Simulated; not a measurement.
# Ni4Pb2O8, PBE: a self-consistent calculation at fixed positions

Program: an electronic-structure code (development build), plane waves with its own PAW datasets. The cell is a known structure type with other elements put in, at an estimated volume. It was generated, and needn't be a real material.

## Input

Lengths are in Å, energies in eV and positions fractional. Keys for the starting density, mixing and convergence are left out.

```yaml
crystal:
  lattice:
    - [-2.98246353, 0.0, 5.01767268]
    - [2.98246353, 0.0, 5.01767268]
    - [2.98246353, 5.84200837, 0.0]
  atoms:
    - { symbol: Ni, position: [0.4816, 0.4816, 0.25], spin: 2.0 }
    - { symbol: Ni, position: [0.7684, 0.7684, 0.25], spin: 2.0 }
    - { symbol: Ni, position: [0.5184, 0.5184, 0.75], spin: 2.0 }
    - { symbol: Ni, position: [0.2316, 0.2316, 0.75], spin: 2.0 }
    - { symbol: Pb, position: [0.125, 0.125, 0.25] }
    - { symbol: Pb, position: [0.875, 0.875, 0.75] }
    - { symbol: O, position: [0.3229, 0.1401, 0.0976] }
    - { symbol: O, position: [0.1401, 0.3229, 0.4024] }
    - { symbol: O, position: [0.2623, 0.7747, 0.4024] }
    - { symbol: O, position: [0.7747, 0.2623, 0.0976] }
    - { symbol: O, position: [0.6771, 0.8599, 0.9024] }
    - { symbol: O, position: [0.8599, 0.6771, 0.5976] }
    - { symbol: O, position: [0.7377, 0.2253, 0.5976] }
    - { symbol: O, position: [0.2253, 0.7377, 0.9024] }
kpoints:
  mp_grid: { grid: [4, 4, 3], shift: [0.0, 0.0, 0.5] }
magnetization:
  spin_polarized: true
scf:
  occupations: { method: cold, width: 0.0867 }
hamiltonian:
  pseudopotentials: { kind: paw }
  xc: pbe
basis:
  ecutwfc: 420
```

## Result

- Free energy: -51678.1486 eV per cell, -3691.2963 eV per atom (its zero depends on the PAW datasets)
- Energy extrapolated to zero smearing: -51678.1519 eV per cell
- Valence electrons: 148
- k-points at the start of the run: 17
- Spin: collinear
- Total spin moment of the cell: about 5.3 μB

Electrons near each atom are the smooth valence density's integral over a sphere (radii in Å: Ni 1.38, Pb 1.40, O 0.95). The spheres may overlap, only waves up to 11 Å⁻¹ are summed, and the values aren't ionic charges. The spin moments are the program's own, from other spheres that don't overlap.

| Atom | Electrons | Spin moment, μB |
|---|---|---|
| Ni 1 | 17.13 | 1.19 |
| Ni 2 | 17.14 | 1.16 |
| Ni 3 | 17.13 | 1.19 |
| Ni 4 | 17.14 | 1.16 |
| Pb 5 | 14.96 | 0.00 |
| Pb 6 | 14.96 | 0.00 |
| O 7 | 5.87 | 0.05 |
| O 8 | 5.87 | 0.05 |
| O 9 | 5.87 | 0.06 |
| O 10 | 5.87 | 0.06 |
| O 11 | 5.87 | 0.05 |
| O 12 | 5.87 | 0.05 |
| O 13 | 5.87 | 0.06 |
| O 14 | 5.87 | 0.06 |

Long-wave Fourier components of the smooth valence density, as its integral over the cell times exp(-iG·r), in electrons:

| h k l | d, Å | Re | Im |
|---|---|---|---|
| 0 1 0 | 4.695 | -10.1 | 0.00 |
| 0 1 1 | 4.695 | 10.1 | 0.00 |
| 1 0 0 | 4.695 | -10.1 | 0.00 |
| 1 0 -1 | 4.695 | -10.1 | 0.00 |
| 1 1 1 | 3.806 | -9.98 | 0.00 |
| 1 1 -1 | 3.806 | 9.98 | 0.00 |
| 0 1 2 | 3.101 | -2.15 | 0.00 |
| 0 1 -1 | 3.101 | 2.14 | 0.00 |
| 1 0 1 | 3.101 | -2.14 | 0.00 |
| 1 0 -2 | 3.101 | -2.15 | 0.00 |
| 0 0 2 | 2.921 | -55.8 | 0.00 |
| 1 2 0 | 2.831 | -47.6 | 0.00 |
| 1 2 1 | 2.831 | -47.6 | 0.00 |
| 2 1 0 | 2.831 | -47.6 | 0.00 |

This state isn't known to be the ground state.
